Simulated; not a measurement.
# Ag2Si2B, HSE06: a self-consistent calculation at fixed positions

Program: an electronic-structure code (development build), plane waves with its own PAW datasets. The cell is a crystal's, with a point defect. It was generated, and needn't be a real material.

## Input

Lengths are in Å, energies in eV and positions fractional. Keys for the starting density, mixing and convergence are left out.

```yaml
crystal:
  lattice:
    - [-0.033085, 4.117134, -0.091531]
    - [3.752412, -0.033085, -0.041087]
    - [1.908818, 2.151527, -4.793119]
  atoms:
    - { symbol: Ag, position: [0.400481, 0.391654, 0.226384] }
    - { symbol: Si, position: [0.599684, 0.619805, 0.780312] }
    - { symbol: Si, position: [0.744254, 0.262814, 0.496292] }
    - { symbol: Ag, position: [0.255413, 0.747758, 0.505343] }
    - { symbol: B, position: [0.997318, 0.986407, 0.997387] }
kpoints:
  mp_grid: { grid: [3, 3, 2], shift: [0, 0, 0] }
magnetization:
  spin_polarized: false
scf:
  occupations: { method: fermi_dirac, width: 0.0186 }
hamiltonian:
  pseudopotentials: { kind: paw }
  xc: hse06
basis:
  ecutwfc: 420
```

## Result

The hybrid ran on the mesh above. Its free energy and density were then corrected to a 5×5×4 mesh, by adding the change that a PBE run showed between the two meshes.

- Free energy: -16607.7206 eV per cell, -3321.5441 eV per atom (its zero depends on the PAW datasets)
- Valence electrons: 49
- k-points at the start of the run: 10
- Spin: not polarised

Electrons near each atom are the smooth valence density's integral over a sphere (radii in Å: Ag 1.40, Si 1.40, B 1.15). The spheres may overlap, only waves up to 11 Å⁻¹ are summed, and the values aren't ionic charges.

| Atom | Electrons |
|---|---|
| Ag 1 | 18.94 |
| Si 2 | 4.05 |
| Si 3 | 3.71 |
| Ag 4 | 18.73 |
| B 5 | 2.02 |

Long-wave Fourier components of the smooth valence density, as its integral over the cell times exp(-iG·r), in electrons:

| h k l | d, Å | Re | Im |
|---|---|---|---|
| 0 0 1 | 4.722 | -13.3 | -12.8 |
| 1 0 1 | 3.836 | -8.74 | 22.0 |
| 1 0 0 | 3.710 | -11.9 | -20.0 |
| 0 1 1 | 3.513 | -10.2 | -3.75 |
| 0 1 0 | 3.461 | -10.6 | 4.79 |
| 1 -1 0 | 2.796 | 1.00 | -0.14 |
| 1 1 1 | 2.748 | 0.89 | -0.62 |
| 1 0 2 | 2.557 | 6.69 | -2.07 |
| 1 0 -1 | 2.447 | 5.87 | 1.14 |
| 0 1 2 | 2.438 | 7.34 | 18.6 |
| 1 1 2 | 2.425 | 12.0 | -10.9 |
| 1 -1 1 | 2.422 | 12.6 | -10.8 |
| 1 -1 -1 | 2.391 | 13.6 | 9.55 |
| 0 1 -1 | 2.386 | 6.64 | -18.5 |

This state isn't known to be the ground state.
